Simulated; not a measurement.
# Na, PBEsol: a self-consistent calculation at fixed positions

Program: an electronic-structure code (development build), plane waves with its own PAW datasets. The cell is a known structure type with other elements put in, at an estimated volume. It was generated, and needn't be a real material.

## Input

Lengths are in Å, energies in eV and positions fractional. Keys for the starting density, mixing and convergence are left out.

```yaml
crystal:
  lattice:
    - [0.0, 2.177392, 2.177392]
    - [2.177392, 0.0, 2.177392]
    - [2.177392, 2.177392, 0.0]
  atoms:
    - { symbol: Na, position: [0.0, 0.0, 0.0] }
kpoints:
  mp_grid: { grid: [7, 7, 7], shift: [0.0, 0.0, 0.0] }
magnetization:
  spin_polarized: false
scf:
  occupations: { method: fermi_dirac }
  lower_state_search: "off"
hamiltonian:
  pseudopotentials: { kind: paw }
  xc: pbesol
basis:
  ecutwfc: 420
```

## Result

- Free energy: -1475.4992 eV per cell, -1475.4992 eV per atom (its zero depends on the PAW datasets)
- Energy extrapolated to zero smearing: -1475.4969 eV per cell
- Valence electrons: 9
- k-points at the start of the run: 20
- Spin: not polarised

Electrons near each atom are the smooth valence density's integral over a sphere (radii in Å: Na 1.40). The spheres may overlap, only waves up to 11 Å⁻¹ are summed, and the values aren't ionic charges.

| Atom | Electrons |
|---|---|
| Na 1 | 8.43 |

Long-wave Fourier components of the smooth valence density, as its integral over the cell times exp(-iG·r), in electrons:

| h k l | d, Å | Re | Im |
|---|---|---|---|
| 0 0 1 | 2.514 | 6.10 | 0.00 |
| 0 1 0 | 2.514 | 6.10 | 0.00 |
| 1 0 0 | 2.514 | 6.10 | 0.00 |
| 1 1 1 | 2.514 | 6.10 | 0.00 |
| 0 1 1 | 2.177 | 5.64 | 0.00 |
| 1 0 1 | 2.177 | 5.64 | 0.00 |
| 1 1 0 | 2.177 | 5.64 | 0.00 |
| 0 1 -1 | 1.540 | 4.12 | 0.00 |
| 1 0 -1 | 1.540 | 4.12 | 0.00 |
| 1 1 2 | 1.540 | 4.12 | 0.00 |
| 1 2 1 | 1.540 | 4.12 | 0.00 |
| 1 -1 0 | 1.540 | 4.12 | 0.00 |
| 2 1 1 | 1.540 | 4.12 | 0.00 |
| 0 2 1 | 1.313 | 3.26 | 0.00 |

This state isn't known to be the ground state.
